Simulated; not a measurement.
# Cd2C2O6, a composed functional: a self-consistent calculation at fixed positions

Program: an electronic-structure code (development build), plane waves with its own PAW datasets. The cell is strained, with displaced atoms. It was generated, and needn't be a real material.

## Input

Lengths are in Å, energies in eV and positions fractional. Keys for the starting density, mixing and convergence are left out.

```yaml
crystal:
  lattice:
    - [2.429776, 4.200775, 0.02776]
    - [-2.455483, 4.215618, -0.081898]
    - [-2.325856, 1.375644, 5.473659]
  atoms:
    - { symbol: Cd, position: [0.004015, 0.989451, 0.024197] }
    - { symbol: Cd, position: [0.460005, 0.024733, 0.476895] }
    - { symbol: C, position: [0.243651, 0.516002, 0.741457] }
    - { symbol: C, position: [0.762029, 0.529153, 0.221045] }
    - { symbol: O, position: [0.509356, 0.264773, 0.742274] }
    - { symbol: O, position: [0.236263, 0.776272, 0.755694] }
    - { symbol: O, position: [0.023945, 0.466454, 0.733298] }
    - { symbol: O, position: [0.465455, 0.762548, 0.243519] }
    - { symbol: O, position: [0.76182, 0.251008, 0.236253] }
    - { symbol: O, position: [0.018599, 0.474928, 0.256292] }
kpoints:
  mp_grid: { grid: [3, 3, 2], shift: [0, 0, 0] }
magnetization:
  spin_polarized: false
scf:
  occupations: { method: fermi_dirac, width: 0.0775 }
hamiltonian:
  pseudopotentials: { kind: paw }
  xc:
    exchange: pbe
    correlation: pbe
    exx: { coeff: 0.202, omega: 0.205 }
total_charge: -2
basis:
  ecutwfc: 420
```

## Result

The hybrid ran on the mesh above. Its free energy and density were then corrected to a 5×5×3 mesh, by adding the change that a PBE run showed between the two meshes.

- Free energy: -20393.3998 eV per cell, -2039.3400 eV per atom (its zero depends on the PAW datasets)
- Valence electrons: 86
- k-points at the start of the run: 10
- Spin: not polarised

Electrons near each atom are the smooth valence density's integral over a sphere (radii in Å: Cd 1.40, C 1.06, O 0.95). The spheres may overlap, only waves up to 11 Å⁻¹ are summed, and the values aren't ionic charges.

| Atom | Electrons |
|---|---|
| Cd 1 | 18.99 |
| Cd 2 | 18.99 |
| C 3 | 6.50 |
| C 4 | 6.36 |
| O 5 | 6.08 |
| O 6 | 6.04 |
| O 7 | 6.15 |
| O 8 | 5.96 |
| O 9 | 6.03 |
| O 10 | 6.32 |

Long-wave Fourier components of the smooth valence density, as its integral over the cell times exp(-iG·r), in electrons:

| h k l | d, Å | Re | Im |
|---|---|---|---|
| 0 0 1 | 5.533 | 0.17 | -5.08 |
| 1 0 0 | 4.114 | 1.51 | -6.40 |
| 1 1 0 | 4.091 | 0.98 | -2.16 |
| 0 1 1 | 4.059 | 0.85 | -0.74 |
| 0 1 0 | 3.841 | 16.4 | -2.55 |
| 1 1 1 | 3.734 | 16.4 | 1.71 |
| 1 0 -1 | 3.709 | 15.9 | 4.61 |
| 1 0 1 | 3.005 | 37.1 | 3.49 |
| 1 1 -1 | 2.973 | 40.3 | 0.30 |
| 0 1 2 | 2.899 | 36.4 | 1.36 |
| 0 0 2 | 2.767 | -4.53 | -2.84 |
| 0 1 -1 | 2.671 | 0.21 | 6.73 |
| 1 1 2 | 2.591 | -0.84 | -6.67 |
| 1 0 -2 | 2.568 | -2.62 | 5.55 |

This state isn't known to be the ground state.
